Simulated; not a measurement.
# Rh4As4CrS2Li, r2SCAN: a self-consistent calculation at fixed positions

Program: an electronic-structure code (development build), plane waves with its own PAW datasets. The cell is a stack of two films. It was generated, and needn't be a real material.

## Input

Lengths are in Å, energies in eV and positions fractional. Keys for the starting density, mixing and convergence are left out.

```yaml
crystal:
  lattice:
    - [3.559725, -0.007332, 0.010414]
    - [-0.012525, 6.16261, 0.003928]
    - [0.028907, 0.006382, 10.101081]
  atoms:
    - { symbol: Rh, position: [0.424958, 0.318728, 0.258733] }
    - { symbol: Rh, position: [0.823112, 0.78806, 0.455887] }
    - { symbol: Rh, position: [0.442971, 0.369206, 0.522762] }
    - { symbol: Rh, position: [0.846499, 0.878574, 0.172394] }
    - { symbol: As, position: [0.318239, 0.648601, 0.331506] }
    - { symbol: As, position: [0.844619, 0.150214, 0.383331] }
    - { symbol: As, position: [0.410907, 0.01871, 0.021313] }
    - { symbol: As, position: [0.82336, 0.478474, 0.101075] }
    - { symbol: Cr, position: [0.845039, 0.667082, 0.903637] }
    - { symbol: S, position: [0.796723, 0.880277, 0.71988] }
    - { symbol: S, position: [0.289207, 0.458807, 0.805087] }
    - { symbol: Li, position: [0.797764, 0.156861, 0.910579] }
kpoints:
  mp_grid: { grid: [5, 3, 2], shift: [0.5, 0.5, 0.5] }
magnetization:
  spin_polarized: false
scf:
  occupations: { method: fermi_dirac, width: 0.1024 }
  lower_state_search: "off"
hamiltonian:
  pseudopotentials: { kind: paw }
  xc: r2scan
basis:
  ecutwfc: 500
```

## Result

- Free energy: -50518.6520 eV per cell, -4209.8877 eV per atom (its zero depends on the PAW datasets)
- Energy extrapolated to zero smearing: -50518.4855 eV per cell
- Valence electrons: 157
- k-points at the start of the run: 15
- Spin: not polarised

Electrons near each atom are the smooth valence density's integral over a sphere (radii in Å: Rh 1.40, As 1.40, Cr 1.40, S 1.32, Li 1.40). The spheres may overlap, only waves up to 11 Å⁻¹ are summed, and the values aren't ionic charges.

| Atom | Electrons |
|---|---|
| Rh 1 | 16.80 |
| Rh 2 | 16.38 |
| Rh 3 | 16.04 |
| Rh 4 | 16.30 |
| As 5 | 14.65 |
| As 6 | 14.53 |
| As 7 | 14.19 |
| As 8 | 14.26 |
| Cr 9 | 13.44 |
| S 10 | 5.17 |
| S 11 | 5.24 |
| Li 12 | 3.37 |

Long-wave Fourier components of the smooth valence density, as its integral over the cell times exp(-iG·r), in electrons:

| h k l | d, Å | Re | Im |
|---|---|---|---|
| 0 0 1 | 10.101 | -2.65 | -45.3 |
| 0 1 0 | 6.163 | -8.13 | 7.72 |
| 0 1 1 | 5.264 | 1.33 | 6.49 |
| 0 1 -1 | 5.258 | 11.3 | 9.57 |
| 0 0 2 | 5.051 | 12.0 | 15.7 |
| 0 1 2 | 3.909 | -1.45 | -1.32 |
| 0 1 -2 | 3.904 | 11.7 | 4.09 |
| 1 0 0 | 3.560 | -6.26 | 24.6 |
| 0 0 3 | 3.367 | -8.35 | -6.50 |
| 1 0 1 | 3.363 | 10.0 | 9.40 |
| 1 0 -1 | 3.351 | 3.39 | 2.35 |
| 1 -1 0 | 3.088 | 24.3 | -11.7 |
| 0 2 0 | 3.081 | -6.34 | 10.3 |
| 1 1 0 | 3.077 | -7.60 | 33.6 |

This state isn't known to be the ground state.
